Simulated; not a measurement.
# Sc3Ge4Cu4, PBE: a self-consistent calculation at fixed positions

Program: an electronic-structure code (development build), plane waves with its own PAW datasets. The cell is disordered. It was generated, and needn't be a real material.

## Input

Lengths are in Å, energies in eV and positions fractional. Keys for the starting density, mixing and convergence are left out.

```yaml
crystal:
  lattice:
    - [5.097472, 0.495457, -0.973417]
    - [-1.302637, 5.896914, -0.250691]
    - [-0.832239, -0.411688, 5.94733]
  atoms:
    - { symbol: Sc, position: [0.642908, 0.145883, 0.709444] }
    - { symbol: Sc, position: [0.330634, 0.568314, 0.804767] }
    - { symbol: Sc, position: [0.614181, 0.888496, 0.224467] }
    - { symbol: Ge, position: [0.052179, 0.702208, 0.406421] }
    - { symbol: Ge, position: [0.081945, 0.344322, 0.054068] }
    - { symbol: Cu, position: [0.927006, 0.317226, 0.444903] }
    - { symbol: Cu, position: [0.147443, 0.980471, 0.837998] }
    - { symbol: Cu, position: [0.19872, 0.061422, 0.312374] }
    - { symbol: Cu, position: [0.880374, 0.67938, 0.970313] }
    - { symbol: Ge, position: [0.528523, 0.285367, 0.099258] }
    - { symbol: Ge, position: [0.621741, 0.569661, 0.497315] }
kpoints:
  mp_grid: { grid: [4, 3, 3], shift: [0.5, 0.5, 0.0] }
magnetization:
  spin_polarized: false
scf:
  occupations: { method: fermi_dirac }
  lower_state_search: "off"
hamiltonian:
  pseudopotentials: { kind: paw }
  xc: pbe
basis:
  ecutwfc: 420
```

## Result

- Free energy: -50087.6017 eV per cell, -4553.4183 eV per atom (its zero depends on the PAW datasets)
- Energy extrapolated to zero smearing: -50087.4923 eV per cell
- Valence electrons: 165
- k-points at the start of the run: 18
- Spin: not polarised

Electrons near each atom are the smooth valence density's integral over a sphere (radii in Å: Sc 1.40, Ge 1.40, Cu 1.40). The spheres may overlap, only waves up to 11 Å⁻¹ are summed, and the values aren't ionic charges.

| Atom | Electrons |
|---|---|
| Sc 1 | 9.63 |
| Sc 2 | 9.83 |
| Sc 3 | 9.79 |
| Ge 4 | 13.23 |
| Ge 5 | 13.31 |
| Cu 6 | 18.89 |
| Cu 7 | 18.55 |
| Cu 8 | 18.73 |
| Cu 9 | 18.70 |
| Ge 10 | 13.37 |
| Ge 11 | 13.11 |

Long-wave Fourier components of the smooth valence density, as its integral over the cell times exp(-iG·r), in electrons:

| h k l | d, Å | Re | Im |
|---|---|---|---|
| 0 1 0 | 5.963 | -1.47 | -7.44 |
| 0 0 1 | 5.648 | 4.56 | -13.9 |
| 1 0 0 | 4.877 | 28.6 | -5.05 |
| 1 0 -1 | 4.524 | -0.94 | -4.11 |
| 0 1 -1 | 4.374 | 15.2 | 5.89 |
| 1 -1 0 | 4.073 | 6.30 | -28.9 |
| 0 1 1 | 3.873 | -6.12 | 2.34 |
| 1 -1 -1 | 3.669 | 13.3 | -11.1 |
| 1 1 -1 | 3.542 | -6.03 | 2.43 |
| 1 1 0 | 3.534 | -5.00 | -19.5 |
| 1 0 1 | 3.196 | -0.30 | -10.6 |
| 1 -1 1 | 3.030 | 11.6 | -10.5 |
| 0 2 0 | 2.982 | -4.95 | -11.4 |
| 1 0 -2 | 2.907 | 2.19 | -8.90 |

This state isn't known to be the ground state.
